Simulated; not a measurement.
# CoO2H, PBE: a self-consistent calculation at fixed positions

Program: an electronic-structure code (development build), plane waves with its own PAW datasets. The cell is strained, with displaced atoms. It was generated, and needn't be a real material.

## Input

Lengths are in Å, energies in eV and positions fractional. Keys for the starting density, mixing and convergence are left out.

```yaml
crystal:
  lattice:
    - [2.942159, 0.035995, -0.010823]
    - [-1.439907, 2.48631, -0.067235]
    - [-1.47757, 0.685938, 4.423752]
  atoms:
    - { symbol: Co, position: [0.995394, 0.014369, 0.995942] }
    - { symbol: O, position: [0.414248, 0.601352, 0.208934] }
    - { symbol: O, position: [0.609053, 0.396883, 0.782836] }
    - { symbol: H, position: [0.497089, 0.498545, 0.484817] }
kpoints:
  mp_grid: { grid: [7, 7, 4], shift: [0.0, 0.0, 0.0] }
magnetization:
  spin_polarized: false
scf:
  occupations: { method: fermi_dirac }
  lower_state_search: "off"
hamiltonian:
  pseudopotentials: { kind: paw }
  xc: pbe
basis:
  ecutwfc: 420
```

## Result

- Free energy: -6275.9065 eV per cell, -1568.9766 eV per atom (its zero depends on the PAW datasets)
- Energy extrapolated to zero smearing: -6275.9042 eV per cell
- Valence electrons: 30
- k-points at the start of the run: 99
- Spin: not polarised

Electrons near each atom are the smooth valence density's integral over a sphere (radii in Å: Co 1.39, O 0.95, H 0.66). The spheres may overlap, only waves up to 11 Å⁻¹ are summed, and the values aren't ionic charges.

| Atom | Electrons |
|---|---|
| Co 1 | 17.75 |
| O 2 | 5.75 |
| O 3 | 5.72 |
| H 4 | 0.71 |

Long-wave Fourier components of the smooth valence density, as the integral over the cell of the density times exp(-iG·r), in electrons:

| h k l | d, Å | Re | Im |
|---|---|---|---|
| 0 0 1 | 4.437 | 16.2 | 0.37 |
| 1 0 0 | 2.500 | 4.55 | 0.78 |
| 0 1 0 | 2.484 | 4.63 | -1.05 |
| 1 -1 -1 | 2.455 | 4.25 | 1.76 |
| 1 0 -1 | 2.421 | 14.2 | -0.27 |
| 1 -1 0 | 2.366 | 13.5 | 1.11 |
| 0 1 1 | 2.297 | 13.8 | -0.56 |
| 0 0 2 | 2.218 | 4.58 | 0.27 |
| 0 1 -1 | 2.057 | 5.29 | -1.08 |
| 1 0 1 | 1.996 | 5.39 | 0.78 |
| 1 -1 -2 | 1.981 | 5.65 | 1.14 |
| 1 0 -2 | 1.880 | 14.1 | -0.81 |
| 1 -1 1 | 1.848 | 13.8 | 0.98 |
| 0 1 2 | 1.772 | 13.1 | -0.12 |

This state isn't known to be the ground state. Spin polarisation was switched off, and a magnetic state may lie much lower.
